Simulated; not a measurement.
# Bi4RhS7, r2SCAN: a self-consistent calculation at fixed positions

Program: an electronic-structure code (development build), plane waves with its own PAW datasets. The cell is a known structure type with other elements put in, at an estimated volume. It was generated, and needn't be a real material.

## Input

Lengths are in Å, energies in eV and positions fractional. Keys for the starting density, mixing and convergence are left out.

```yaml
crystal:
  lattice:
    - [0.0, 3.944572, 0.0]
    - [6.343271, -1.972286, 0.0]
    - [2.918528, 0.0, -11.383419]
  atoms:
    - { symbol: Bi, position: [0.12117, 0.24234, 0.07517] }
    - { symbol: Bi, position: [0.87883, 0.75766, 0.92483] }
    - { symbol: Bi, position: [0.32044, 0.64088, 0.33851] }
    - { symbol: Bi, position: [0.67956, 0.35912, 0.66149] }
    - { symbol: Rh, position: [0.0, 0.0, 0.5] }
    - { symbol: S, position: [0.9703, 0.9406, 0.3067] }
    - { symbol: S, position: [0.0297, 0.0594, 0.6933] }
    - { symbol: S, position: [0.2552, 0.5104, 0.8564] }
    - { symbol: S, position: [0.7448, 0.4896, 0.1436] }
    - { symbol: S, position: [0.3536, 0.7072, 0.5475] }
    - { symbol: S, position: [0.6464, 0.2928, 0.4525] }
    - { symbol: S, position: [0.5, 0.0, 0.0] }
kpoints:
  mp_grid: { grid: [5, 3, 2], shift: [0.5, 0.0, 0.5] }
magnetization:
  spin_polarized: false
scf:
  occupations: { method: cold, width: 0.2703 }
  lower_state_search: "off"
hamiltonian:
  pseudopotentials: { kind: paw }
  xc: r2scan
basis:
  ecutwfc: 500
```

## Result

- Free energy: -62404.5280 eV per cell, -5200.3773 eV per atom (its zero depends on the PAW datasets)
- Energy extrapolated to zero smearing: -62404.5112 eV per cell
- Valence electrons: 119
- k-points at the start of the run: 15
- Spin: not polarised

Electrons near each atom are the smooth valence density's integral over a sphere (radii in Å: Bi 1.40, Rh 1.40, S 1.32). The spheres may overlap, only waves up to 11 Å⁻¹ are summed, and the values aren't ionic charges.

| Atom | Electrons |
|---|---|
| Bi 1 | 12.66 |
| Bi 2 | 12.66 |
| Bi 3 | 12.66 |
| Bi 4 | 12.66 |
| Rh 5 | 16.07 |
| S 6 | 5.35 |
| S 7 | 5.35 |
| S 8 | 5.29 |
| S 9 | 5.29 |
| S 10 | 5.27 |
| S 11 | 5.27 |
| S 12 | 5.34 |

Long-wave Fourier components of the smooth valence density, as its integral over the cell times exp(-iG·r), in electrons:

| h k l | d, Å | Re | Im |
|---|---|---|---|
| 0 0 1 | 11.383 | -8.21 | 0.00 |
| 0 1 0 | 6.144 | 2.17 | 0.00 |
| 0 1 1 | 6.074 | -2.45 | 0.00 |
| 0 0 2 | 5.692 | 21.5 | 0.00 |
| 0 1 -1 | 4.920 | -11.9 | 0.00 |
| 0 1 2 | 4.814 | -12.2 | 0.00 |
| 0 0 3 | 3.795 | 8.39 | 0.00 |
| 1 0 0 | 3.756 | 16.9 | 0.00 |
| 1 -1 0 | 3.756 | 16.9 | 0.00 |
| 0 1 -2 | 3.738 | 43.9 | 0.00 |
| 0 1 3 | 3.660 | -31.0 | 0.00 |
| 1 0 1 | 3.650 | -9.99 | 0.00 |
| 1 -1 -1 | 3.650 | -10.0 | 0.00 |
| 1 0 -1 | 3.489 | 13.5 | 0.00 |

This state isn't known to be the ground state.
